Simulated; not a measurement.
# TmB12, LDA: a self-consistent calculation at fixed positions

Program: an electronic-structure code (development build), plane waves with its own PAW datasets. The cell is disordered. It was generated, and needn't be a real material.

## Input

Lengths are in Å, energies in eV and positions fractional. Keys for the starting density, mixing and convergence are left out.

```yaml
crystal:
  lattice:
    - [5.309766, 0.283827, -0.01996]
    - [-0.804473, 5.13971, 0.499227]
    - [-0.07616, 1.125561, 4.509339]
  atoms:
    - { symbol: Tm, position: [0.781775, 0.643118, 0.683382] }
    - { symbol: B, position: [0.515463, 0.775708, 0.178672] }
    - { symbol: B, position: [0.884255, 0.875559, 0.09673] }
    - { symbol: B, position: [0.227388, 0.731385, 0.923274] }
    - { symbol: B, position: [0.974036, 0.217275, 0.620518] }
    - { symbol: B, position: [0.609812, 0.1169, 0.612089] }
    - { symbol: B, position: [0.195514, 0.104478, 0.958156] }
    - { symbol: B, position: [0.284132, 0.524181, 0.653994] }
    - { symbol: B, position: [0.833913, 0.160783, 0.262122] }
    - { symbol: B, position: [0.55209, 0.163625, 0.99926] }
    - { symbol: B, position: [0.186598, 0.352028, 0.1898] }
    - { symbol: B, position: [0.550559, 0.401367, 0.23764] }
    - { symbol: B, position: [0.199044, 0.96721, 0.428237] }
kpoints:
  mp_grid: { grid: [4, 4, 4], shift: [0.5, 0.5, 0.5] }
magnetization:
  spin_polarized: false
scf:
  occupations: { method: fermi_dirac, width: 0.1329 }
  lower_state_search: "off"
hamiltonian:
  pseudopotentials: { kind: paw }
  xc: lda
basis:
  ecutwfc: 420
```

## Result

- Free energy: -14465.3380 eV per cell, -1112.7183 eV per atom (its zero depends on the PAW datasets)
- Energy extrapolated to zero smearing: -14465.0376 eV per cell
- Valence electrons: 59
- k-points at the start of the run: 32
- Spin: not polarised

Electrons near each atom are the smooth valence density's integral over a sphere (radii in Å: Tm 1.40, B 1.15). The spheres may overlap, only waves up to 11 Å⁻¹ are summed, and the values aren't ionic charges.

| Atom | Electrons |
|---|---|
| Tm 1 | 21.13 |
| B 2 | 2.75 |
| B 3 | 2.69 |
| B 4 | 2.72 |
| B 5 | 2.75 |
| B 6 | 2.77 |
| B 7 | 2.94 |
| B 8 | 2.44 |
| B 9 | 2.93 |
| B 10 | 2.94 |
| B 11 | 2.83 |
| B 12 | 2.85 |
| B 13 | 2.49 |

Long-wave Fourier components of the smooth valence density, as its integral over the cell times exp(-iG·r), in electrons:

| h k l | d, Å | Re | Im |
|---|---|---|---|
| 1 0 0 | 5.288 | 2.82 | 15.6 |
| 0 1 0 | 4.900 | -7.51 | 10.2 |
| 0 0 1 | 4.381 | -4.55 | 13.2 |
| 0 1 1 | 3.997 | -7.68 | -14.3 |
| 1 -1 0 | 3.799 | 11.2 | -10.7 |
| 1 0 1 | 3.422 | -15.3 | -3.65 |
| 1 1 0 | 3.419 | -11.4 | -5.96 |
| 1 0 -1 | 3.327 | 10.7 | -11.3 |
| 1 -1 -1 | 3.284 | -14.7 | -3.02 |
| 1 1 1 | 3.100 | 10.2 | -9.13 |
| 0 1 -1 | 2.829 | 15.4 | 5.30 |
| 2 0 0 | 2.644 | -14.0 | 3.50 |
| 1 -1 1 | 2.581 | 7.11 | 9.87 |
| 0 2 1 | 2.529 | 15.1 | 3.45 |

This state isn't known to be the ground state.
